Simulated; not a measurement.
# Cr6Ga2, r2SCAN: a self-consistent calculation at fixed positions

Program: an electronic-structure code (development build), plane waves with its own PAW datasets. The cell matches entry 1524415 of the Crystallography Open Database, at 1.024 times its volume per atom.

## Input

Lengths are in Å, energies in eV and positions fractional. Keys for the starting density, mixing and convergence are left out.

```yaml
crystal:
  lattice:
    - [4.68888478, 0.0, 0.0]
    - [0.0, 4.68888478, 0.0]
    - [0.0, 0.0, 4.68888478]
  symmetry: { detect: false, time_reversal: true }
  atoms:
    - { symbol: Cr, position: [0.25, 0.0, 0.5], spin: 3.0 }
    - { symbol: Cr, position: [0.5, 0.75, 0.0], spin: 3.0 }
    - { symbol: Cr, position: [0.75, 0.0, 0.5], spin: 3.0 }
    - { symbol: Cr, position: [0.5, 0.25, 0.0], spin: 3.0 }
    - { symbol: Cr, position: [0.0, 0.5, 0.75], spin: 3.0 }
    - { symbol: Cr, position: [0.0, 0.5, 0.25], spin: 3.0 }
    - { symbol: Ga, position: [0.0, 0.0, 0.0] }
    - { symbol: Ga, position: [0.5, 0.5, 0.5] }
kpoints:
  mp_grid: { grid: [4, 4, 4], shift: [0.0, 0.0, 0.0] }
magnetization:
  spin_polarized: true
scf:
  occupations: { method: fermi_dirac }
  lower_state_search: standard
hamiltonian:
  pseudopotentials: { kind: paw }
  xc: r2scan
basis:
  ecutwfc: 500
```

## Result

- Free energy: -27876.5456 eV per cell, -3484.5682 eV per atom (its zero depends on the PAW datasets)
- Energy extrapolated to zero smearing: -27876.4568 eV per cell
- Valence electrons: 110
- k-points at the start of the run: 36
- Spin: collinear
- Total spin moment of the cell: about 0.0 μB

Electrons near each atom are the smooth valence density's integral over a sphere (radii in Å: Cr 1.40, Ga 1.40). The spheres may overlap, only waves up to 11 Å⁻¹ are summed, and the values aren't ionic charges. The spin moments are the program's own, from other spheres that don't overlap.

| Atom | Electrons | Spin moment, μB |
|---|---|---|
| Cr 1 | 13.65 | -2.37 |
| Cr 2 | 13.65 | -2.37 |
| Cr 3 | 13.65 | 2.37 |
| Cr 4 | 13.65 | 2.37 |
| Cr 5 | 13.65 | -2.37 |
| Cr 6 | 13.65 | 2.37 |
| Ga 7 | 12.63 | 0.00 |
| Ga 8 | 12.63 | 0.00 |

Long-wave Fourier components of the smooth valence density, as its integral over the cell times exp(-iG·r), in electrons:

| h k l | d, Å | Re | Im |
|---|---|---|---|
| 0 1 1 | 3.316 | -0.83 | 0.00 |
| 0 1 -1 | 3.316 | -0.77 | 0.00 |
| 1 0 1 | 3.316 | -0.77 | 0.00 |
| 1 0 -1 | 3.316 | -0.83 | 0.00 |
| 1 1 0 | 3.316 | -0.77 | 0.00 |
| 1 -1 0 | 3.316 | -0.83 | 0.00 |
| 0 0 2 | 2.344 | 31.1 | 0.00 |
| 0 2 0 | 2.344 | 31.1 | 0.00 |
| 2 0 0 | 2.344 | 31.1 | 0.00 |
| 0 1 2 | 2.097 | 27.7 | 0.00 |
| 0 1 -2 | 2.097 | 27.6 | 0.00 |
| 0 2 1 | 2.097 | -27.7 | 0.00 |
| 0 2 -1 | 2.097 | -27.6 | 0.00 |
| 1 0 2 | 2.097 | -27.6 | 0.00 |

This state isn't known to be the ground state.
